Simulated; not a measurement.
# Ti2N2Cl2Y4As4, RPBE: a self-consistent calculation at fixed positions

Program: an electronic-structure code (development build), plane waves with its own PAW datasets. The cell is a stack of two films. It was generated, and needn't be a real material.

## Input

Lengths are in Å, energies in eV and positions fractional. Keys for the starting density, mixing and convergence are left out.

```yaml
crystal:
  lattice:
    - [3.621997, 0.041993, 0.060255]
    - [0.969031, -3.75176, 0.132662]
    - [0.37238, -0.714891, 21.365387]
  atoms:
    - { symbol: Ti, position: [0.8291, 0.138437, 0.187256], spin: 1.0 }
    - { symbol: Ti, position: [0.304347, 0.660734, 0.133865], spin: 1.0 }
    - { symbol: "N", position: [0.315506, 0.143735, 0.144633] }
    - { symbol: "N", position: [0.830226, 0.643858, 0.176937] }
    - { symbol: Cl, position: [0.327693, 0.141899, 0.268194] }
    - { symbol: Cl, position: [0.81788, 0.627871, 0.053455] }
    - { symbol: "Y", position: [0.928502, 0.361803, 0.467512] }
    - { symbol: "Y", position: [0.282327, 0.703041, 0.623544] }
    - { symbol: "Y", position: [0.622648, 0.040132, 0.787289] }
    - { symbol: "Y", position: [0.93663, 0.363599, 0.941917] }
    - { symbol: As, position: [0.270129, 0.70188, 0.386995] }
    - { symbol: As, position: [0.601595, 0.025047, 0.547522] }
    - { symbol: As, position: [0.936324, 0.353414, 0.704642] }
    - { symbol: As, position: [0.271651, 0.698238, 0.865245] }
kpoints:
  mp_grid: { grid: [5, 5, 1], shift: [0.5, 0.5, 0.0] }
magnetization:
  spin_polarized: true
scf:
  occupations: { method: fermi_dirac }
hamiltonian:
  pseudopotentials: { kind: paw }
  xc: rpbe
basis:
  ecutwfc: 420
```

## Result

- Free energy: -42826.3259 eV per cell, -3059.0233 eV per atom (its zero depends on the PAW datasets)
- Energy extrapolated to zero smearing: -42826.2120 eV per cell
- Valence electrons: 152
- k-points at the start of the run: 13
- Spin: collinear, with every site's spin moment under 0.01 μB

Electrons near each atom are the smooth valence density's integral over a sphere (radii in Å: Ti 1.40, N 1.02, Cl 1.28, Y 1.40, As 1.40). The spheres may overlap, only waves up to 11 Å⁻¹ are summed, and the values aren't ionic charges.

| Atom | Electrons |
|---|---|
| Ti 1 | 11.82 |
| Ti 2 | 11.88 |
| N 3 | 5.06 |
| N 4 | 5.05 |
| Cl 5 | 6.26 |
| Cl 6 | 6.34 |
| Y 7 | 9.07 |
| Y 8 | 9.10 |
| Y 9 | 9.09 |
| Y 10 | 9.01 |
| As 11 | 13.88 |
| As 12 | 14.45 |
| As 13 | 14.36 |
| As 14 | 14.42 |

Long-wave Fourier components of the smooth valence density, as its integral over the cell times exp(-iG·r), in electrons:

| h k l | d, Å | Re | Im |
|---|---|---|---|
| 0 0 1 | 21.324 | -2.12 | 2.53 |
| 0 0 2 | 10.662 | -6.61 | -12.6 |
| 0 0 3 | 7.108 | -27.6 | -2.08 |
| 0 0 4 | 5.331 | -20.3 | 18.4 |
| 0 0 5 | 4.265 | 1.86 | 15.9 |
| 0 1 0 | 3.757 | -6.17 | 5.98 |
| 0 1 1 | 3.741 | -6.07 | 1.05 |
| 0 1 -1 | 3.659 | -13.0 | 6.76 |
| 0 1 2 | 3.617 | -15.4 | 1.60 |
| 0 0 6 | 3.554 | 4.78 | -16.7 |
| 1 0 0 | 3.517 | 5.20 | -8.25 |
| 1 0 1 | 3.480 | 0.26 | 1.52 |
| 0 1 -2 | 3.473 | 6.15 | 14.7 |
| 1 0 -1 | 3.461 | 13.4 | -2.80 |

This state isn't known to be the ground state.
